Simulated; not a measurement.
# BaTiN3, HSE06: a self-consistent calculation at fixed positions

Program: an electronic-structure code (development build), plane waves with its own PAW datasets. The cell is a known structure type with other elements put in, at an estimated volume. It was generated, and needn't be a real material.

## Input

Lengths are in Å, energies in eV and positions fractional. Keys for the starting density, mixing and convergence are left out.

```yaml
crystal:
  lattice:
    - [4.10054585, 0.0, 0.0]
    - [0.01037377, 4.1005357, 0.0]
    - [0.01037377, 0.01035348, 4.10051542]
  atoms:
    - { symbol: Ba, position: [0.0, 0.0, 0.0] }
    - { symbol: Ti, position: [0.487, 0.487, 0.487], spin: 1.0 }
    - { symbol: "N", position: [0.5092, 0.5092, 0.0189] }
    - { symbol: "N", position: [0.0189, 0.5092, 0.5092] }
    - { symbol: "N", position: [0.5092, 0.0189, 0.5092] }
kpoints:
  mp_grid: { grid: [3, 3, 3], shift: [0, 0, 0] }
magnetization:
  spin_polarized: true
scf:
  occupations: { method: fermi_dirac }
hamiltonian:
  pseudopotentials: { kind: paw }
  xc: hse06
basis:
  ecutwfc: 420
```

## Result

The hybrid ran on the mesh above. Its free energy and density were then corrected to a 5×5×5 mesh, by adding the change that a PBE run showed between the two meshes.

- Free energy: -9606.2708 eV per cell, -1921.2542 eV per atom (its zero depends on the PAW datasets)
- Valence electrons: 37
- k-points at the start of the run: 6
- Spin: collinear
- Total spin moment of the cell: about -3.2 μB

Electrons near each atom are the smooth valence density's integral over a sphere (radii in Å: Ba 1.40, Ti 1.40, N 1.02). The spheres may overlap, only waves up to 11 Å⁻¹ are summed, and the values aren't ionic charges. The spin moments are the program's own, from other spheres that don't overlap.

| Atom | Electrons | Spin moment, μB |
|---|---|---|
| Ba 1 | 7.43 | -0.04 |
| Ti 2 | 11.89 | 0.25 |
| N 3 | 4.71 | -0.89 |
| N 4 | 4.71 | -0.89 |
| N 5 | 4.71 | -0.89 |

Long-wave Fourier components of the smooth valence density, as its integral over the cell times exp(-iG·r), in electrons:

| h k l | d, Å | Re | Im |
|---|---|---|---|
| 0 1 0 | 4.101 | -7.57 | -0.75 |
| 1 0 0 | 4.101 | -7.57 | -0.75 |
| 0 0 1 | 4.101 | -7.57 | -0.75 |
| 0 1 1 | 2.903 | 6.94 | 1.97 |
| 1 0 1 | 2.903 | 6.94 | 1.97 |
| 1 1 0 | 2.903 | 6.94 | 1.97 |
| 1 -1 0 | 2.896 | 6.95 | 0.00 |
| 0 1 -1 | 2.896 | 6.95 | 0.00 |
| 1 0 -1 | 2.896 | 6.95 | 0.00 |
| 1 1 1 | 2.373 | 4.07 | -3.32 |
| 1 1 -1 | 2.365 | 4.04 | -1.11 |
| 1 -1 1 | 2.365 | 4.04 | -1.11 |
| 1 -1 -1 | 2.365 | 4.04 | 1.11 |
| 0 2 0 | 2.050 | 12.2 | -0.23 |

This state isn't known to be the ground state. A hybrid can settle in a wrong state on a partly filled d or f shell, so these values are doubtful.
